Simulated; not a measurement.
# I2Zn2O8H2, PBE: a self-consistent calculation at fixed positions

Program: an electronic-structure code (development build), plane waves with its own PAW datasets. The cell is strained, with displaced atoms. It was generated, and needn't be a real material.

## Input

Lengths are in Å, energies in eV and positions fractional. Keys for the starting density, mixing and convergence are left out.

```yaml
crystal:
  lattice:
    - [4.68929, 0.0126, -0.025046]
    - [2.329505, -5.591505, 0.025206]
    - [0.03601, 0.042509, -6.296928]
  atoms:
    - { symbol: I, position: [0.768997, 0.39412, 0.64104] }
    - { symbol: I, position: [0.164269, 0.602954, 0.142844] }
    - { symbol: Zn, position: [0.445271, 0.010094, 0.901744] }
    - { symbol: Zn, position: [0.444068, 0.998517, 0.400462] }
    - { symbol: O, position: [0.687096, 0.11784, 0.633863] }
    - { symbol: O, position: [0.81222, 0.900642, 0.148951] }
    - { symbol: O, position: [0.039937, 0.306881, 0.436915] }
    - { symbol: O, position: [0.34622, 0.68941, 0.935677] }
    - { symbol: O, position: [0.57948, 0.328653, 0.427474] }
    - { symbol: O, position: [0.884974, 0.684334, 0.924726] }
    - { symbol: O, position: [0.210452, 0.170605, 0.142352] }
    - { symbol: O, position: [0.380197, 0.826878, 0.654765] }
    - { symbol: H, position: [0.038013, 0.315082, 0.141794] }
    - { symbol: H, position: [0.371999, 0.668371, 0.644333] }
kpoints:
  mp_grid: { grid: [4, 3, 3], shift: [0.0, 0.5, 0.0] }
magnetization:
  spin_polarized: false
scf:
  occupations: { method: fermi_dirac }
  lower_state_search: "off"
hamiltonian:
  pseudopotentials: { kind: paw }
  xc: pbe
basis:
  ecutwfc: 420
```

## Result

- Free energy: -26210.7033 eV per cell, -1872.1931 eV per atom (its zero depends on the PAW datasets)
- Energy extrapolated to zero smearing: -26210.6398 eV per cell
- Valence electrons: 108
- k-points at the start of the run: 19
- Spin: not polarised

Electrons near each atom are the smooth valence density's integral over a sphere (radii in Å: I 1.40, Zn 1.40, O 0.95, H 0.66). The spheres may overlap, only waves up to 11 Å⁻¹ are summed, and the values aren't ionic charges.

| Atom | Electrons |
|---|---|
| I 1 | 16.53 |
| I 2 | 16.10 |
| Zn 3 | 11.56 |
| Zn 4 | 11.45 |
| O 5 | 5.73 |
| O 6 | 5.65 |
| O 7 | 5.88 |
| O 8 | 5.85 |
| O 9 | 5.83 |
| O 10 | 5.72 |
| O 11 | 5.90 |
| O 12 | 5.84 |
| H 13 | 1.16 |
| H 14 | 1.07 |

Long-wave Fourier components of the smooth valence density, as its integral over the cell times exp(-iG·r), in electrons:

| h k l | d, Å | Re | Im |
|---|---|---|---|
| 0 0 1 | 6.296 | -0.18 | -0.12 |
| 0 1 0 | 5.597 | 3.08 | -1.07 |
| 1 0 0 | 4.333 | -11.3 | -4.27 |
| 1 1 0 | 4.317 | -10.5 | -4.12 |
| 0 1 -1 | 4.212 | -0.34 | 24.5 |
| 0 1 1 | 4.156 | 1.20 | 23.7 |
| 1 0 1 | 3.595 | -7.44 | -26.4 |
| 1 1 1 | 3.569 | 7.15 | 25.1 |
| 1 1 -1 | 3.552 | -25.5 | 6.38 |
| 1 0 -1 | 3.544 | 24.6 | -5.59 |
| 0 0 2 | 3.148 | 8.20 | -8.62 |
| 1 -1 0 | 2.927 | -32.9 | -4.23 |
| 1 2 0 | 2.912 | -33.8 | -2.82 |
| 0 2 0 | 2.799 | 5.91 | -0.84 |

This state isn't known to be the ground state.
